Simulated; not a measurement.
# Ba2N, r2SCAN with spin-orbit coupling: a self-consistent calculation at fixed positions

Program: an electronic-structure code (development build), plane waves with its own PAW datasets. The cell matches entry 1535917 of the Crystallography Open Database, at 1.040 times its volume per atom.

## Input

Lengths are in Å, energies in eV and positions fractional. Keys for the starting density, mixing and convergence are left out.

```yaml
crystal:
  lattice:
    - [2.021456, 3.50126, 0.0]
    - [-2.021456, 3.50126, 0.0]
    - [-2.021456, 1.167083, 7.455773]
  atoms:
    - { symbol: Ba, position: [0.2669, 0.4662, 0.8007] }
    - { symbol: Ba, position: [0.7331, 0.5338, 0.1993] }
    - { symbol: "N", position: [0.0, 0.0, 0.0] }
kpoints:
  mp_grid: { grid: [5, 5, 3], shift: [0.0, 0.0, 0.5] }
magnetization:
  noncollinear: true
  spin_orbit: true
scf:
  occupations: { method: cold, width: 0.0873 }
hamiltonian:
  pseudopotentials: { kind: paw_fr }
  xc: r2scan
basis:
  ecutwfc: 500
```

## Result

- Free energy: -12288.5957 eV per cell, -4096.1986 eV per atom (its zero depends on the PAW datasets)
- Energy extrapolated to zero smearing: -12288.5929 eV per cell
- Valence electrons: 25
- k-points at the start of the run: 24
- Spin: spinor wavefunctions, with every site's spin moment under 0.01 μB

Electrons near each atom are the smooth valence density's integral over a sphere (radii in Å: Ba 1.40, N 1.02). The spheres may overlap, only waves up to 11 Å⁻¹ are summed, and the values aren't ionic charges.

| Atom | Electrons |
|---|---|
| Ba 1 | 7.41 |
| Ba 2 | 7.41 |
| N 3 | 4.68 |

Long-wave Fourier components of the smooth valence density, as its integral over the cell times exp(-iG·r), in electrons:

| h k l | d, Å | Re | Im |
|---|---|---|---|
| 0 0 1 | 7.456 | 9.99 | 0.00 |
| 0 0 2 | 3.728 | -3.28 | 0.00 |
| 0 1 1 | 3.459 | 3.15 | 0.00 |
| 1 1 0 | 3.459 | 3.15 | 0.00 |
| 1 0 0 | 3.459 | 3.15 | 0.00 |
| 0 1 0 | 3.341 | -4.15 | 0.00 |
| 1 1 1 | 3.341 | -4.15 | 0.00 |
| 1 0 -1 | 3.341 | -4.15 | 0.00 |
| 0 1 2 | 2.967 | 9.78 | 0.00 |
| 1 0 1 | 2.967 | 9.79 | 0.00 |
| 1 1 -1 | 2.967 | 9.79 | 0.00 |
| 1 1 2 | 2.757 | 0.29 | 0.00 |
| 0 1 -1 | 2.757 | 0.29 | 0.00 |
| 1 0 -2 | 2.757 | 0.29 | 0.00 |

A later search on this cell and these settings reached a state 14 meV per atom lower, so the state above isn't the ground state.
